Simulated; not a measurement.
# Hg4Br4S4Cu4, PBE: a self-consistent calculation at fixed positions

Program: an electronic-structure code (development build), plane waves with its own PAW datasets. The cell is strained, with displaced atoms. It was generated, and needn't be a real material.

## Input

Lengths are in Å, energies in eV and positions fractional. Keys for the starting density, mixing and convergence are left out.

```yaml
crystal:
  lattice:
    - [9.709541, -0.080382, -0.063503]
    - [-0.073755, 8.815034, 0.055591]
    - [-0.026254, 0.025048, 4.054223]
  atoms:
    - { symbol: Hg, position: [0.260943, 0.22434, 0.455835] }
    - { symbol: Hg, position: [0.708713, 0.79777, 0.491502] }
    - { symbol: Br, position: [0.242531, 0.982462, 0.055032] }
    - { symbol: Br, position: [0.729167, 0.0125, 0.040197] }
    - { symbol: Hg, position: [0.476103, 0.492746, 0.50244] }
    - { symbol: Hg, position: [0.988556, 0.488144, 0.49191] }
    - { symbol: S, position: [0.49607, 0.25083, 0.505215] }
    - { symbol: S, position: [0.501649, 0.742108, 0.527857] }
    - { symbol: S, position: [0.989244, 0.752735, 0.462808] }
    - { symbol: S, position: [0.024353, 0.237135, 0.537985] }
    - { symbol: Br, position: [0.248623, 0.533304, 0.970625] }
    - { symbol: Br, position: [0.761944, 0.455233, 0.00014] }
    - { symbol: Cu, position: [0.56594, 0.202007, 0.988483] }
    - { symbol: Cu, position: [0.444821, 0.770369, 0.0096] }
    - { symbol: Cu, position: [0.054244, 0.833667, 0.01011] }
    - { symbol: Cu, position: [0.913726, 0.224858, 0.955063] }
kpoints:
  mp_grid: { grid: [2, 2, 5], shift: [0.5, 0.5, 0.5] }
magnetization:
  spin_polarized: false
scf:
  occupations: { method: methfessel_paxton, width: 0.0341 }
  lower_state_search: "off"
hamiltonian:
  pseudopotentials: { kind: paw }
  xc: pbe
basis:
  ecutwfc: 420
```

## Result

- Free energy: -96495.4835 eV per cell, -6030.9677 eV per atom (its zero depends on the PAW datasets)
- Energy extrapolated to zero smearing: -96495.4835 eV per cell
- Valence electrons: 208
- k-points at the start of the run: 10
- Spin: not polarised

Electrons near each atom are the smooth valence density's integral over a sphere (radii in Å: Hg 1.40, Br 1.40, S 1.32, Cu 1.40). The spheres may overlap, only waves up to 11 Å⁻¹ are summed, and the values aren't ionic charges.

| Atom | Electrons |
|---|---|
| Hg 1 | 18.77 |
| Hg 2 | 18.86 |
| Br 3 | 6.22 |
| Br 4 | 6.21 |
| Hg 5 | 18.99 |
| Hg 6 | 18.78 |
| S 7 | 5.92 |
| S 8 | 6.23 |
| S 9 | 5.55 |
| S 10 | 5.80 |
| Br 11 | 6.09 |
| Br 12 | 6.11 |
| Cu 13 | 18.81 |
| Cu 14 | 18.81 |
| Cu 15 | 18.83 |
| Cu 16 | 18.71 |

Long-wave Fourier components of the smooth valence density, as its integral over the cell times exp(-iG·r), in electrons:

| h k l | d, Å | Re | Im |
|---|---|---|---|
| 1 0 0 | 9.708 | -7.01 | 1.77 |
| 0 1 0 | 8.814 | -8.53 | -4.63 |
| 1 -1 0 | 6.580 | 6.34 | 8.60 |
| 1 1 0 | 6.473 | -2.34 | -1.76 |
| 2 0 0 | 4.854 | 44.4 | 2.24 |
| 0 2 0 | 4.407 | -49.3 | 11.7 |
| 2 -1 0 | 4.282 | -33.8 | -22.3 |
| 2 1 0 | 4.222 | -13.9 | -9.91 |
| 0 0 1 | 4.054 | 5.98 | -2.70 |
| 1 -2 0 | 4.038 | 13.5 | -16.8 |
| 1 2 0 | 3.988 | 7.31 | 8.42 |
| 1 0 -1 | 3.758 | 9.30 | 3.52 |
| 1 0 1 | 3.724 | -2.67 | 6.55 |
| 0 1 1 | 3.700 | 44.1 | -2.14 |

This state isn't known to be the ground state.
